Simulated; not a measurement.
# Lu4Tl2, PBE: a self-consistent calculation at fixed positions

Program: an electronic-structure code (development build), plane waves with its own PAW datasets. The cell is a known structure type with other elements put in, at an estimated volume. It was generated, and needn't be a real material.

## Input

Lengths are in Å, energies in eV and positions fractional. Keys for the starting density, mixing and convergence are left out.

```yaml
crystal:
  lattice:
    - [5.282442, 0.0, 0.0]
    - [-2.641221, 4.574731, 0.0]
    - [0.0, 0.0, 6.581245]
  atoms:
    - { symbol: Lu, position: [0.3333, 0.6667, 0.75] }
    - { symbol: Lu, position: [0.6666, 0.3333, 0.25] }
    - { symbol: Tl, position: [0.3333, 0.6667, 0.25] }
    - { symbol: Tl, position: [0.6666, 0.3333, 0.75] }
    - { symbol: Lu, position: [0.0, 0.0, 0.0] }
    - { symbol: Lu, position: [0.0, 0.0, 0.5] }
kpoints:
  mp_grid: { grid: [4, 4, 3], shift: [0.0, 0.0, 0.5] }
magnetization:
  spin_polarized: false
scf:
  occupations: { method: fermi_dirac }
  lower_state_search: "off"
hamiltonian:
  pseudopotentials: { kind: paw }
  xc: pbe
basis:
  ecutwfc: 420
```

## Result

- Free energy: -81819.3207 eV per cell, -13636.5535 eV per atom (its zero depends on the PAW datasets)
- Energy extrapolated to zero smearing: -81819.2115 eV per cell
- Valence electrons: 126
- k-points at the start of the run: 14
- Spin: not polarised

Electrons near each atom are the smooth valence density's integral over a sphere (radii in Å: Lu 1.40, Tl 1.40). The spheres may overlap, only waves up to 11 Å⁻¹ are summed, and the values aren't ionic charges.

| Atom | Electrons |
|---|---|
| Lu 1 | 22.83 |
| Lu 2 | 22.83 |
| Tl 3 | 11.45 |
| Tl 4 | 11.45 |
| Lu 5 | 22.83 |
| Lu 6 | 22.83 |

Long-wave Fourier components of the smooth valence density, as its integral over the cell times exp(-iG·r), in electrons:

| h k l | d, Å | Re | Im |
|---|---|---|---|
| 0 1 0 | 4.575 | 11.0 | 0.00 |
| 1 0 0 | 4.575 | 11.0 | -0.01 |
| 1 -1 0 | 4.575 | 11.0 | -0.01 |
| 0 1 1 | 3.756 | -18.4 | 0.00 |
| 0 1 -1 | 3.756 | 18.4 | 0.00 |
| 1 0 1 | 3.756 | 18.4 | 0.01 |
| 1 0 -1 | 3.756 | -18.4 | -0.01 |
| 1 -1 1 | 3.756 | -18.4 | -0.01 |
| 1 -1 -1 | 3.756 | 18.4 | 0.01 |
| 0 0 2 | 3.291 | -15.4 | 0.00 |
| 0 1 2 | 2.671 | 53.7 | 0.00 |
| 0 1 -2 | 2.671 | 53.7 | 0.00 |
| 1 0 2 | 2.671 | 53.7 | 0.01 |
| 1 0 -2 | 2.671 | 53.7 | 0.01 |

This state isn't known to be the ground state.
